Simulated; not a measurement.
# HfCs2N6, PBE: a self-consistent calculation at fixed positions

Program: an electronic-structure code (development build), plane waves with its own PAW datasets. The cell is a known structure type with other elements put in, then strained and with its atoms displaced. It was generated, and needn't be a real material.

## Input

Lengths are in Å, energies in eV and positions fractional. Keys for the starting density, mixing and convergence are left out.

```yaml
crystal:
  lattice:
    - [3.040314, 5.320174, 0.11519]
    - [-3.258918, 5.446385, 0.057962]
    - [0.044779, 0.078223, 4.848398]
  atoms:
    - { symbol: Hf, position: [0.995297, 0.999321, 0.992758] }
    - { symbol: Cs, position: [0.335806, 0.327603, 0.69095] }
    - { symbol: Cs, position: [0.669207, 0.670677, 0.301497] }
    - { symbol: "N", position: [0.163817, 0.67996, 0.19885] }
    - { symbol: "N", position: [0.159589, 0.161644, 0.191038] }
    - { symbol: "N", position: [0.684666, 0.165347, 0.198295] }
    - { symbol: "N", position: [0.843333, 0.319606, 0.801181] }
    - { symbol: "N", position: [0.322124, 0.836913, 0.793888] }
    - { symbol: "N", position: [0.840777, 0.842947, 0.801374] }
kpoints:
  mp_grid: { grid: [4, 3, 4], shift: [0.5, 0.0, 0.0] }
magnetization:
  spin_polarized: false
scf:
  occupations: { method: fermi_dirac }
  lower_state_search: "off"
hamiltonian:
  pseudopotentials: { kind: paw }
  xc: pbe
basis:
  ecutwfc: 420
```

## Result

- Free energy: -29349.3722 eV per cell, -3261.0414 eV per atom (its zero depends on the PAW datasets)
- Energy extrapolated to zero smearing: -29349.1897 eV per cell
- Valence electrons: 74
- k-points at the start of the run: 24
- Spin: not polarised

Electrons near each atom are the smooth valence density's integral over a sphere (radii in Å: Hf 1.40, Cs 1.40, N 1.02). The spheres may overlap, only waves up to 11 Å⁻¹ are summed, and the values aren't ionic charges.

| Atom | Electrons |
|---|---|
| Hf 1 | 25.49 |
| Cs 2 | 6.72 |
| Cs 3 | 6.72 |
| N 4 | 4.40 |
| N 5 | 4.39 |
| N 6 | 4.50 |
| N 7 | 4.42 |
| N 8 | 4.44 |
| N 9 | 4.48 |

Long-wave Fourier components of the smooth valence density, as its integral over the cell times exp(-iG·r), in electrons:

| h k l | d, Å | Re | Im |
|---|---|---|---|
| 0 1 0 | 5.532 | 22.2 | -0.03 |
| 1 1 0 | 5.378 | 22.0 | 0.66 |
| 1 0 0 | 5.338 | 22.0 | 0.74 |
| 0 0 1 | 4.846 | 26.1 | 1.04 |
| 1 1 1 | 3.660 | 21.2 | 1.22 |
| 1 0 1 | 3.648 | 23.8 | 1.57 |
| 0 1 -1 | 3.645 | 21.1 | -1.23 |
| 0 1 1 | 3.645 | 23.4 | 1.09 |
| 1 1 -1 | 3.543 | 22.9 | -0.33 |
| 1 0 -1 | 3.531 | 21.1 | -0.11 |
| 1 2 0 | 3.171 | 18.0 | 0.75 |
| 1 -1 0 | 3.147 | 17.9 | 0.67 |
| 2 1 0 | 3.062 | 17.4 | 1.11 |
| 0 2 0 | 2.766 | 4.46 | 0.22 |

This state isn't known to be the ground state.
